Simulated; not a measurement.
# GeMg2, r2SCAN: a self-consistent calculation at fixed positions

Program: an electronic-structure code (development build), plane waves with its own PAW datasets. The cell is disordered. It was generated, and needn't be a real material.

## Input

Lengths are in Å, energies in eV and positions fractional. Keys for the starting density, mixing and convergence are left out.

```yaml
crystal:
  lattice:
    - [4.313356, 0.229038, -0.309262]
    - [-0.43173, 5.103239, -0.18064]
    - [0.024085, -0.320534, 3.312611]
  atoms:
    - { symbol: Ge, position: [0.574242, 0.523332, 0.008036] }
    - { symbol: Mg, position: [0.088421, 0.290524, 0.372769] }
    - { symbol: Mg, position: [0.069145, 0.822129, 0.772355] }
kpoints:
  mp_grid: { grid: [4, 4, 6], shift: [0.5, 0.0, 0.0] }
magnetization:
  spin_polarized: false
scf:
  occupations: { method: cold, width: 0.0228 }
  lower_state_search: "off"
hamiltonian:
  pseudopotentials: { kind: paw }
  xc: r2scan
basis:
  ecutwfc: 500
```

## Result

- Free energy: -8155.1424 eV per cell, -2718.3808 eV per atom (its zero depends on the PAW datasets)
- Energy extrapolated to zero smearing: -8155.1424 eV per cell
- Valence electrons: 34
- k-points at the start of the run: 48
- Spin: not polarised

Electrons near each atom are the smooth valence density's integral over a sphere (radii in Å: Ge 1.40, Mg 1.40). The spheres may overlap, only waves up to 11 Å⁻¹ are summed, and the values aren't ionic charges.

| Atom | Electrons |
|---|---|
| Ge 1 | 12.72 |
| Mg 2 | 8.86 |
| Mg 3 | 8.83 |

Long-wave Fourier components of the smooth valence density, as the integral over the cell of the density times exp(-iG·r), in electrons:

| h k l | d, Å | Re | Im |
|---|---|---|---|
| 0 1 0 | 5.076 | -10.3 | 1.17 |
| 1 0 0 | 4.317 | 4.03 | -2.55 |
| 1 -1 0 | 3.353 | 12.0 | -3.54 |
| 0 0 1 | 3.290 | 6.18 | 1.47 |
| 1 1 0 | 3.228 | 8.55 | -6.18 |
| 0 1 -1 | 2.947 | 3.15 | 2.24 |
| 1 0 -1 | 2.715 | -11.7 | 3.81 |
| 0 1 1 | 2.606 | -17.6 | 11.1 |
| 0 2 0 | 2.538 | -1.43 | 5.80 |
| 1 0 1 | 2.529 | -10.3 | 8.17 |
| 1 1 -1 | 2.485 | 18.4 | -9.17 |
| 1 -1 1 | 2.386 | 17.0 | -9.31 |
| 1 -1 -1 | 2.312 | -3.88 | -5.98 |
| 1 -2 0 | 2.225 | -19.3 | -1.14 |

This state isn't known to be the ground state.
